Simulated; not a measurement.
# Ba2Al2Ge2H2, PBE with spin-orbit coupling: a self-consistent calculation at fixed positions

Program: an electronic-structure code (development build), plane waves with its own PAW datasets. The cell is strained, with displaced atoms. It was generated, and needn't be a real material.

## Input

Lengths are in Å, energies in eV and positions fractional. Keys for the starting density, mixing and convergence are left out.

```yaml
crystal:
  lattice:
    - [6.571229, 3.900881, 0.058412]
    - [-2.146793, 3.825334, -0.048204]
    - [0.063997, -0.029873, 5.40542]
  atoms:
    - { symbol: Ba, position: [0.020262, 0.992976, 0.004166] }
    - { symbol: Ba, position: [0.513529, 0.481973, 0.977166] }
    - { symbol: Al, position: [0.342344, 0.012813, 0.544384] }
    - { symbol: Al, position: [0.841992, 0.494094, 0.537504] }
    - { symbol: Ge, position: [0.171017, 0.510873, 0.429497] }
    - { symbol: Ge, position: [0.663743, 0.014813, 0.486047] }
    - { symbol: H, position: [0.340636, 0.005983, 0.870755] }
    - { symbol: H, position: [0.825169, 0.480559, 0.857341] }
kpoints:
  mp_grid: { grid: [3, 4, 4], shift: [0.5, 0.5, 0.5] }
magnetization:
  noncollinear: true
  spin_orbit: true
scf:
  occupations: { method: fermi_dirac }
hamiltonian:
  pseudopotentials: { kind: paw_fr }
  xc: pbe
basis:
  ecutwfc: 420
```

## Result

- Free energy: -21609.5172 eV per cell, -2701.1896 eV per atom (its zero depends on the PAW datasets)
- Energy extrapolated to zero smearing: -21609.5163 eV per cell
- Valence electrons: 56
- k-points at the start of the run: 24
- Spin: spinor wavefunctions, with every site's spin moment under 0.01 μB

Electrons near each atom are the smooth valence density's integral over a sphere (radii in Å: Ba 1.40, Al 1.40, Ge 1.40, H 0.66). The spheres may overlap, only waves up to 11 Å⁻¹ are summed, and the values aren't ionic charges.

| Atom | Electrons |
|---|---|
| Ba 1 | 7.36 |
| Ba 2 | 7.38 |
| Al 3 | 2.14 |
| Al 4 | 2.12 |
| Ge 5 | 12.97 |
| Ge 6 | 13.01 |
| H 7 | 0.69 |
| H 8 | 0.69 |

Long-wave Fourier components of the smooth valence density, as its integral over the cell times exp(-iG·r), in electrons:

| h k l | d, Å | Re | Im |
|---|---|---|---|
| 1 0 0 | 7.639 | -0.66 | -0.58 |
| 0 0 1 | 5.404 | -12.2 | -3.26 |
| 1 0 1 | 4.444 | -2.73 | -3.88 |
| 0 1 0 | 4.385 | 0.01 | -1.00 |
| 1 0 -1 | 4.380 | 4.54 | 1.90 |
| 1 1 0 | 3.844 | -1.52 | 16.5 |
| 2 0 0 | 3.820 | -3.33 | -17.7 |
| 1 -1 0 | 3.763 | -4.84 | 13.2 |
| 0 1 -1 | 3.442 | -1.27 | -2.78 |
| 0 1 1 | 3.369 | -0.41 | 2.86 |
| 1 1 -1 | 3.149 | 9.64 | -19.2 |
| 2 0 1 | 3.142 | 11.1 | 17.1 |
| 1 -1 1 | 3.127 | 23.6 | -14.4 |
| 1 1 1 | 3.115 | 21.3 | -15.4 |

This state isn't known to be the ground state.
